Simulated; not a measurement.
# N2Sb2Cu6, a composed functional: a self-consistent calculation at fixed positions

Program: an electronic-structure code (development build), plane waves with its own PAW datasets. The cell is a known structure type with other elements put in, at an estimated volume. It was generated, and needn't be a real material.

## Input

Lengths are in Å, energies in eV and positions fractional. Keys for the starting density, mixing and convergence are left out.

```yaml
crystal:
  lattice:
    - [0.0, 5.616604, 0.0]
    - [5.616604, 0.0, 0.0]
    - [2.808302, 2.808302, -4.226075]
  atoms:
    - { symbol: "N", position: [0.0, 0.0, 0.0] }
    - { symbol: "N", position: [0.5, 0.5, 0.0] }
    - { symbol: Sb, position: [0.75, 0.25, 0.5] }
    - { symbol: Sb, position: [0.25, 0.75, 0.5] }
    - { symbol: Cu, position: [0.685, 0.185, 0.0] }
    - { symbol: Cu, position: [0.185, 0.315, 0.0] }
    - { symbol: Cu, position: [0.315, 0.815, 0.0] }
    - { symbol: Cu, position: [0.815, 0.685, 0.0] }
    - { symbol: Cu, position: [0.25, 0.25, 0.5] }
    - { symbol: Cu, position: [0.75, 0.75, 0.5] }
kpoints:
  mp_grid: { grid: [4, 4, 4], shift: [0.0, 0.0, 0.5] }
magnetization:
  spin_polarized: false
scf:
  occupations: { method: fermi_dirac }
  lower_state_search: "off"
hamiltonian:
  pseudopotentials: { kind: paw }
  xc: { exchange: r2scan, correlation: pbesol }
basis:
  ecutwfc: 500
```

## Result

- Free energy: -53599.6661 eV per cell, -5359.9666 eV per atom (its zero depends on the PAW datasets)
- Energy extrapolated to zero smearing: -53599.5853 eV per cell
- Valence electrons: 154
- k-points at the start of the run: 11
- Spin: not polarised

Electrons near each atom are the smooth valence density's integral over a sphere (radii in Å: N 1.02, Sb 1.40, Cu 1.40). The spheres may overlap, only waves up to 11 Å⁻¹ are summed, and the values aren't ionic charges.

| Atom | Electrons |
|---|---|
| N 1 | 4.84 |
| N 2 | 4.84 |
| Sb 3 | 13.33 |
| Sb 4 | 13.33 |
| Cu 5 | 18.74 |
| Cu 6 | 18.74 |
| Cu 7 | 18.74 |
| Cu 8 | 18.74 |
| Cu 9 | 18.59 |
| Cu 10 | 18.59 |

Long-wave Fourier components of the smooth valence density, as its integral over the cell times exp(-iG·r), in electrons:

| h k l | d, Å | Re | Im |
|---|---|---|---|
| 0 0 1 | 4.226 | 18.8 | 0.00 |
| 1 1 1 | 3.971 | 8.52 | 0.00 |
| 1 -1 0 | 3.971 | 8.52 | 0.00 |
| 1 1 0 | 2.894 | -13.9 | 0.00 |
| 1 1 2 | 2.894 | -13.9 | 0.00 |
| 1 -1 1 | 2.894 | -13.9 | 0.00 |
| 1 -1 -1 | 2.894 | -13.9 | 0.00 |
| 0 2 1 | 2.808 | 12.9 | 0.00 |
| 2 0 1 | 2.808 | 12.9 | 0.00 |
| 1 2 2 | 2.408 | 34.8 | 0.00 |
| 1 -2 0 | 2.408 | -34.8 | 0.00 |
| 1 -2 -1 | 2.408 | -34.8 | 0.00 |
| 2 1 2 | 2.408 | -34.8 | 0.00 |
| 2 -1 0 | 2.408 | 34.8 | 0.00 |

This state isn't known to be the ground state.
